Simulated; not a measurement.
# SnMn3NCu2Na2Te2, r2SCAN: a self-consistent calculation at fixed positions

Program: an electronic-structure code (development build), plane waves with its own PAW datasets. The cell is a stack of two films. It was generated, and needn't be a real material.

## Input

Lengths are in Å, energies in eV and positions fractional. Keys for the starting density, mixing and convergence are left out.

```yaml
crystal:
  lattice:
    - [4.143092, 0.00639, -0.052376]
    - [-0.00639, -4.269868, -0.058539]
    - [-0.142815, 0.159619, 11.582549]
  atoms:
    - { symbol: Sn, position: [0.553496, 0.047352, 0.08504] }
    - { symbol: Mn, position: [0.580611, 0.55839, 0.248541] }
    - { symbol: Mn, position: [0.081614, 0.064115, 0.243965] }
    - { symbol: Mn, position: [0.070537, 0.556336, 0.080752] }
    - { symbol: "N", position: [0.034665, 0.527688, 0.233623] }
    - { symbol: Cu, position: [0.507757, 0.624539, 0.914688] }
    - { symbol: Cu, position: [0.006496, 0.087051, 0.93372] }
    - { symbol: Na, position: [0.491786, 0.108993, 0.69454] }
    - { symbol: Na, position: [0.002334, 0.600644, 0.486804] }
    - { symbol: Te, position: [0.535963, 0.115355, 0.410343] }
    - { symbol: Te, position: [0.020214, 0.591045, 0.769723] }
kpoints:
  mp_grid: { grid: [4, 4, 2], shift: [0.0, 0.5, 0.0] }
magnetization:
  spin_polarized: false
scf:
  occupations: { method: methfessel_paxton, width: 0.0413 }
  lower_state_search: "off"
hamiltonian:
  pseudopotentials: { kind: paw }
  xc: r2scan
basis:
  ecutwfc: 500
```

## Result

- Free energy: -48363.6296 eV per cell, -4396.6936 eV per atom (its zero depends on the PAW datasets)
- Energy extrapolated to zero smearing: -48363.6293 eV per cell
- Valence electrons: 152
- k-points at the start of the run: 16
- Spin: not polarised

Electrons near each atom are the smooth valence density's integral over a sphere (radii in Å: Sn 1.40, Mn 1.40, N 1.02, Cu 1.40, Na 1.40, Te 1.40). The spheres may overlap, only waves up to 11 Å⁻¹ are summed, and the values aren't ionic charges.

| Atom | Electrons |
|---|---|
| Sn 1 | 12.37 |
| Mn 2 | 14.66 |
| Mn 3 | 14.56 |
| Mn 4 | 14.83 |
| N 5 | 4.99 |
| Cu 6 | 18.48 |
| Cu 7 | 18.45 |
| Na 8 | 8.25 |
| Na 9 | 8.27 |
| Te 10 | 14.21 |
| Te 11 | 14.22 |

Long-wave Fourier components of the smooth valence density, as its integral over the cell times exp(-iG·r), in electrons:

| h k l | d, Å | Re | Im |
|---|---|---|---|
| 0 0 1 | 11.576 | 35.8 | -16.4 |
| 0 0 2 | 5.788 | -3.85 | 16.3 |
| 0 1 0 | 4.269 | -4.79 | 2.77 |
| 1 0 0 | 4.142 | 5.51 | -2.01 |
| 0 1 -1 | 4.041 | 3.79 | 11.8 |
| 0 1 1 | 3.970 | -10.6 | 3.63 |
| 1 0 -1 | 3.931 | 7.71 | -7.83 |
| 1 0 1 | 3.869 | 10.2 | -0.23 |
| 0 0 3 | 3.859 | -1.66 | 9.42 |
| 0 1 -2 | 3.482 | 9.77 | -2.95 |
| 1 0 -2 | 3.409 | 2.67 | 7.72 |
| 0 1 2 | 3.391 | 6.72 | 1.43 |
| 1 0 2 | 3.329 | -5.40 | -3.38 |
| 1 -1 0 | 2.978 | -4.56 | -1.17 |

This state isn't known to be the ground state.
